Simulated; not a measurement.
# Br4Zn8N4, a composed functional: a self-consistent calculation at fixed positions

Program: an electronic-structure code (development build), plane waves with its own PAW datasets. The cell is a slab in vacuum. It was generated, and needn't be a real material.

## Input

Lengths are in Å, energies in eV and positions fractional. Keys for the starting density, mixing and convergence are left out.

```yaml
crystal:
  lattice:
    - [6.273564, 0.0, 0.0]
    - [-0.087506, 9.836335, 0.0]
    - [0.0, 0.0, 16.920757]
  atoms:
    - { symbol: Br, position: [0.449683, 0.358455, 0.013454] }
    - { symbol: Br, position: [0.620918, 0.301926, 0.231734] }
    - { symbol: Br, position: [0.08526, 0.853598, 0.017755] }
    - { symbol: Br, position: [0.940105, 0.787268, 0.228017] }
    - { symbol: Zn, position: [0.632439, 0.538581, 0.108522] }
    - { symbol: Zn, position: [0.337479, 0.142798, 0.125111] }
    - { symbol: Zn, position: [0.882054, 0.058503, 0.087783] }
    - { symbol: Zn, position: [0.145943, 0.631231, 0.136226] }
    - { symbol: Zn, position: [0.496917, 0.596311, 0.260776] }
    - { symbol: Zn, position: [0.535339, 0.835359, 0.141991] }
    - { symbol: Zn, position: [0.045755, 0.103308, 0.263423] }
    - { symbol: Zn, position: [0.004774, 0.338424, 0.149703] }
    - { symbol: "N", position: [0.43784, 0.660231, 0.162031] }
    - { symbol: "N", position: [0.581435, 0.000456, 0.096622] }
    - { symbol: "N", position: [0.087341, 0.149887, 0.160074] }
    - { symbol: "N", position: [0.948675, 0.517811, 0.096632] }
kpoints:
  mp_grid: { grid: [3, 2, 1], shift: [0.0, 0.0, 0.0] }
magnetization:
  spin_polarized: false
scf:
  occupations: { method: fermi_dirac }
  lower_state_search: "off"
hamiltonian:
  pseudopotentials: { kind: paw }
  xc: { exchange: r2scan, correlation: pbe }
basis:
  ecutwfc: 500
```

## Result

- Free energy: -39307.0729 eV per cell, -2456.6921 eV per atom (its zero depends on the PAW datasets)
- Energy extrapolated to zero smearing: -39306.9498 eV per cell
- Valence electrons: 144
- k-points at the start of the run: 4
- Spin: not polarised

Electrons near each atom are the smooth valence density's integral over a sphere (radii in Å: Br 1.40, Zn 1.40, N 1.02). The spheres may overlap, only waves up to 11 Å⁻¹ are summed, and the values aren't ionic charges.

| Atom | Electrons |
|---|---|
| Br 1 | 6.06 |
| Br 2 | 6.06 |
| Br 3 | 6.06 |
| Br 4 | 6.08 |
| Zn 5 | 11.40 |
| Zn 6 | 11.79 |
| Zn 7 | 11.32 |
| Zn 8 | 11.88 |
| Zn 9 | 11.21 |
| Zn 10 | 11.80 |
| Zn 11 | 11.19 |
| Zn 12 | 11.39 |
| N 13 | 5.05 |
| N 14 | 4.75 |
| N 15 | 5.16 |
| N 16 | 4.79 |

Long-wave Fourier components of the smooth valence density, as its integral over the cell times exp(-iG·r), in electrons:

| h k l | d, Å | Re | Im |
|---|---|---|---|
| 0 0 1 | 16.921 | 76.9 | -102 |
| 0 1 0 | 9.836 | -1.95 | -1.12 |
| 0 1 1 | 8.504 | 0.15 | 2.27 |
| 0 1 -1 | 8.504 | 0.56 | -3.76 |
| 0 0 2 | 8.460 | -22.8 | -85.3 |
| 0 1 2 | 6.414 | 4.81 | 0.59 |
| 0 1 -2 | 6.414 | 4.31 | -2.83 |
| 1 0 0 | 6.273 | 2.23 | -2.73 |
| 1 0 1 | 5.882 | -0.64 | -3.11 |
| 1 0 -1 | 5.882 | 2.48 | 0.54 |
| 0 0 3 | 5.640 | -41.8 | -23.3 |
| 1 -1 0 | 5.311 | 18.7 | 12.0 |
| 1 1 0 | 5.268 | 14.2 | -17.4 |
| 1 -1 1 | 5.067 | 15.9 | -12.3 |

This state isn't known to be the ground state.
